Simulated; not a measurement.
# HfIr, a composed functional: a self-consistent calculation at fixed positions

Program: an electronic-structure code (development build), plane waves with its own PAW datasets. The cell is a known structure type with other elements put in, at an estimated volume. It was generated, and needn't be a real material.

## Input

Lengths are in Å, energies in eV and positions fractional. Keys for the starting density, mixing and convergence are left out.

```yaml
crystal:
  lattice:
    - [3.278461, 0.0, 0.0]
    - [0.0, 3.278461, 0.0]
    - [0.0, 0.0, 3.278461]
  atoms:
    - { symbol: Hf, position: [0.5, 0.5, 0.5] }
    - { symbol: Ir, position: [0.0, 0.0, 0.0] }
kpoints:
  mp_grid: { grid: [4, 4, 4], shift: [0, 0, 0] }
magnetization:
  spin_polarized: false
scf:
  occupations: { method: gaussian, width: 0.1951 }
hamiltonian:
  pseudopotentials: { kind: paw }
  xc: { preset: r2scan0, exx: 0.323 }
basis:
  ecutwfc: 500
```

## Result

The hybrid ran on the mesh above. Its free energy and density were then corrected to a 6×6×6 mesh, by adding the change that an r2SCAN run showed between the two meshes.

- Free energy: -27673.1615 eV per cell, -13836.5807 eV per atom (its zero depends on the PAW datasets)
- Valence electrons: 43
- k-points at the start of the run: 10
- Spin: not polarised

Electrons near each atom are the smooth valence density's integral over a sphere (radii in Å: Hf 1.40, Ir 1.40). The spheres may overlap, only waves up to 11 Å⁻¹ are summed, and the values aren't ionic charges.

| Atom | Electrons |
|---|---|
| Hf 1 | 23.93 |
| Ir 2 | 16.17 |

Long-wave Fourier components of the smooth valence density, as its integral over the cell times exp(-iG·r), in electrons:

| h k l | d, Å | Re | Im |
|---|---|---|---|
| 0 0 1 | 3.279 | -7.41 | 0.00 |
| 0 1 0 | 3.279 | -7.41 | 0.00 |
| 1 0 0 | 3.279 | -7.41 | 0.00 |
| 0 1 1 | 2.318 | 21.4 | 0.00 |
| 0 1 -1 | 2.318 | 21.4 | 0.00 |
| 1 0 1 | 2.318 | 21.4 | 0.00 |
| 1 0 -1 | 2.318 | 21.4 | 0.00 |
| 1 1 0 | 2.318 | 21.4 | 0.00 |
| 1 -1 0 | 2.318 | 21.4 | 0.00 |
| 1 1 1 | 1.893 | -6.36 | 0.00 |
| 1 1 -1 | 1.893 | -6.36 | 0.00 |
| 1 -1 1 | 1.893 | -6.36 | 0.00 |
| 1 -1 -1 | 1.893 | -6.36 | 0.00 |
| 0 0 2 | 1.639 | 12.9 | 0.00 |

This state isn't known to be the ground state.
